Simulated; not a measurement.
# CuS4Mo, PBE0: a self-consistent calculation at fixed positions

Program: an electronic-structure code (development build), plane waves with its own PAW datasets. The cell is a crystal's, with a point defect. It was generated, and needn't be a real material.

## Input

Lengths are in Å, energies in eV and positions fractional. Keys for the starting density, mixing and convergence are left out.

```yaml
crystal:
  lattice:
    - [0.113494, 3.168573, 0.009345]
    - [3.751432, -1.441606, 5.35142]
    - [2.846051, 0.084013, -5.289999]
  atoms:
    - { symbol: Cu, position: [0.995956, 0.99707, 0.997247] }
    - { symbol: S, position: [0.325223, 0.729328, 0.023593] }
    - { symbol: S, position: [0.634248, 0.263916, 0.952915] }
    - { symbol: S, position: [0.122411, 0.212693, 0.415318] }
    - { symbol: S, position: [0.856594, 0.801462, 0.575167] }
    - { symbol: Mo, position: [0.274413, 0.502286, 0.303438] }
kpoints:
  mp_grid: { grid: [4, 2, 2], shift: [0, 0, 0] }
magnetization:
  spin_polarized: false
scf:
  occupations: { method: fermi_dirac }
hamiltonian:
  pseudopotentials: { kind: paw }
  xc: pbe0
basis:
  ecutwfc: 420
```

## Result

The hybrid ran on the mesh above. Its free energy and density were then corrected to a 6×3×4 mesh, by adding the change that a PBE run showed between the two meshes.

- Free energy: -15192.1543 eV per cell, -2532.0257 eV per atom (its zero depends on the PAW datasets)
- Valence electrons: 57
- k-points at the start of the run: 12
- Spin: not polarised

Electrons near each atom are the smooth valence density's integral over a sphere (radii in Å: Cu 1.40, S 1.32, Mo 1.40). The spheres may overlap, only waves up to 11 Å⁻¹ are summed, and the values aren't ionic charges.

| Atom | Electrons |
|---|---|
| Cu 1 | 18.85 |
| S 2 | 5.13 |
| S 3 | 5.32 |
| S 4 | 5.25 |
| S 5 | 5.32 |
| Mo 6 | 12.53 |

Long-wave Fourier components of the smooth valence density, as its integral over the cell times exp(-iG·r), in electrons:

| h k l | d, Å | Re | Im |
|---|---|---|---|
| 0 1 0 | 5.882 | 7.42 | 0.37 |
| 0 0 1 | 5.379 | 14.4 | -9.89 |
| 0 1 -1 | 5.318 | 19.8 | -10.5 |
| 0 1 1 | 3.305 | 14.4 | 8.29 |
| 0 2 -1 | 3.262 | 12.9 | 7.49 |
| 1 0 0 | 3.105 | 14.1 | -7.48 |
| 1 -1 0 | 3.006 | 16.3 | 7.68 |
| 0 1 -2 | 3.002 | 14.5 | 5.10 |
| 0 2 0 | 2.941 | 12.8 | 0.60 |
| 1 -1 1 | 2.830 | 15.1 | -3.81 |
| 1 0 -1 | 2.767 | 18.1 | 1.19 |
| 0 0 2 | 2.689 | 14.4 | 5.35 |
| 0 2 -2 | 2.659 | 1.82 | -3.01 |
| 1 0 1 | 2.617 | 1.35 | 2.68 |

This state isn't known to be the ground state.
